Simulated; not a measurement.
# Tl2Cl8, r2SCAN: a self-consistent calculation at fixed positions

Program: an electronic-structure code (development build), plane waves with its own PAW datasets. The cell is a known structure type with other elements put in, at an estimated volume. It was generated, and needn't be a real material.

## Input

Lengths are in Å, energies in eV and positions fractional. Keys for the starting density, mixing and convergence are left out.

```yaml
crystal:
  lattice:
    - [0.0, 5.411812, 0.0]
    - [2.692212, -2.705906, 5.434675]
    - [7.953677, 2.705906, -5.434675]
  atoms:
    - { symbol: Tl, position: [0.25755, 0.75, 0.75] }
    - { symbol: Tl, position: [0.74245, 0.25, 0.25] }
    - { symbol: Cl, position: [0.8758, 0.4295, 0.6879] }
    - { symbol: Cl, position: [0.1342, 0.0705, 0.8121] }
    - { symbol: Cl, position: [0.1242, 0.5705, 0.3121] }
    - { symbol: Cl, position: [0.8658, 0.9295, 0.1879] }
    - { symbol: Cl, position: [0.38, 0.6854, 0.9438] }
    - { symbol: Cl, position: [0.6384, 0.8146, 0.5562] }
    - { symbol: Cl, position: [0.62, 0.3146, 0.0562] }
    - { symbol: Cl, position: [0.3616, 0.1854, 0.4438] }
kpoints:
  mp_grid: { grid: [4, 3, 2], shift: [0.0, 0.0, 0.5] }
magnetization:
  spin_polarized: false
scf:
  occupations: { method: fermi_dirac }
  lower_state_search: "off"
hamiltonian:
  pseudopotentials: { kind: paw }
  xc: r2scan
basis:
  ecutwfc: 500
```

## Result

- Free energy: -31589.7756 eV per cell, -3158.9776 eV per atom (its zero depends on the PAW datasets)
- Energy extrapolated to zero smearing: -31589.5443 eV per cell
- Valence electrons: 82
- k-points at the start of the run: 12
- Spin: not polarised

Electrons near each atom are the smooth valence density's integral over a sphere (radii in Å: Tl 1.40, Cl 1.28). The spheres may overlap, only waves up to 11 Å⁻¹ are summed, and the values aren't ionic charges.

| Atom | Electrons |
|---|---|
| Tl 1 | 11.39 |
| Tl 2 | 11.39 |
| Cl 3 | 6.12 |
| Cl 4 | 6.12 |
| Cl 5 | 6.12 |
| Cl 6 | 6.12 |
| Cl 7 | 6.12 |
| Cl 8 | 6.12 |
| Cl 9 | 6.12 |
| Cl 10 | 6.12 |

Long-wave Fourier components of the smooth valence density, as its integral over the cell times exp(-iG·r), in electrons:

| h k l | d, Å | Re | Im |
|---|---|---|---|
| 0 1 -1 | 5.435 | 18.1 | 0.00 |
| 1 0 0 | 4.845 | -0.90 | 0.00 |
| 1 -1 1 | 4.845 | -0.90 | 0.00 |
| 0 1 1 | 4.791 | -18.2 | 0.00 |
| 0 0 2 | 4.770 | -18.2 | 0.00 |
| 1 0 1 | 4.712 | 18.2 | 0.00 |
| 1 -1 0 | 4.712 | -18.2 | 0.00 |
| 1 0 -1 | 4.011 | -18.3 | 0.00 |
| 1 -1 2 | 4.011 | 18.3 | 0.00 |
| 1 0 2 | 3.795 | 0.22 | 0.00 |
| 1 -1 -1 | 3.795 | 0.22 | 0.00 |
| 1 1 0 | 3.234 | 13.9 | 0.00 |
| 1 -2 1 | 3.234 | -13.9 | 0.00 |
| 1 1 1 | 3.117 | 29.9 | 0.00 |

This state isn't known to be the ground state.
